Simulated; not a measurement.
# Ga4Cr3, a composed functional: a self-consistent calculation at fixed positions

Program: an electronic-structure code (development build), plane waves with its own PAW datasets. The system is an isolated atom, molecule or cluster in a periodic box.

## Input

Lengths are in Å, energies in eV and positions fractional. Keys for the starting density, mixing and convergence are left out.

```yaml
crystal:
  lattice:
    - [12.526902, 0.0, 0.0]
    - [0.0, 12.526902, 0.0]
    - [0.0, 0.0, 12.526902]
  atoms:
    - { symbol: Ga, position: [0.5, 0.410144009, 0.320288017] }
    - { symbol: Cr, position: [0.5, 0.5, 0.5], spin: 3 }
    - { symbol: Cr, position: [0.5, 0.320288017, 0.5], spin: 3 }
    - { symbol: Ga, position: [0.5, 0.410144009, 0.679711983] }
    - { symbol: Cr, position: [0.5, 0.679711983, 0.5], spin: 3 }
    - { symbol: Ga, position: [0.320288017, 0.589855991, 0.5] }
    - { symbol: Ga, position: [0.679711983, 0.589855991, 0.5] }
kpoints:
  mp_grid: { grid: [1, 1, 1], shift: [0.0, 0.0, 0.0] }
magnetization:
  spin_polarized: true
scf:
  occupations: { method: fermi_dirac }
hamiltonian:
  pseudopotentials: { kind: paw }
  xc: { exchange: r2scan, correlation: pbe }
basis:
  ecutwfc: 500
```

## Result

- Free energy: -25292.5834 eV per cell, -3613.2262 eV per atom (its zero depends on the PAW datasets)
- Energy extrapolated to zero smearing: -25292.5031 eV per cell
- Valence electrons: 94
- k-points at the start of the run: 1
- Spin: collinear
- Total spin moment of the cell: about 4.0 μB

Electrons near each atom are the smooth valence density's integral over a sphere (radii in Å: Ga 1.40, Cr 1.40). The spheres may overlap, only waves up to 11 Å⁻¹ are summed, and the values aren't ionic charges. The spin moments are the program's own, from other spheres that don't overlap.

| Atom | Electrons | Spin moment, μB |
|---|---|---|
| Ga 1 | 11.73 | -0.09 |
| Cr 2 | 13.64 | -2.88 |
| Cr 3 | 13.16 | 3.47 |
| Ga 4 | 11.73 | -0.09 |
| Cr 5 | 13.16 | 3.47 |
| Ga 6 | 11.73 | -0.09 |
| Ga 7 | 11.73 | -0.09 |

Long-wave Fourier components of the smooth valence density, as its integral over the cell times exp(-iG·r), in electrons:

| h k l | d, Å | Re | Im |
|---|---|---|---|
| 0 0 1 | 12.527 | -76.8 | 0.00 |
| 0 1 0 | 12.527 | -68.2 | 0.00 |
| 1 0 0 | 12.527 | -76.8 | 0.00 |
| 0 1 1 | 8.858 | 54.4 | -7.57 |
| 0 1 -1 | 8.858 | 54.4 | -7.57 |
| 1 0 1 | 8.858 | 60.6 | 0.00 |
| 1 0 -1 | 8.858 | 60.6 | 0.00 |
| 1 1 0 | 8.858 | 54.4 | 7.57 |
| 1 -1 0 | 8.858 | 54.4 | -7.57 |
| 1 1 1 | 7.232 | -41.4 | 0.00 |
| 1 1 -1 | 7.232 | -41.4 | 0.00 |
| 1 -1 1 | 7.232 | -41.4 | 0.00 |
| 1 -1 -1 | 7.232 | -41.4 | 0.00 |
| 0 0 2 | 6.263 | 46.3 | 0.00 |

This state isn't known to be the ground state.
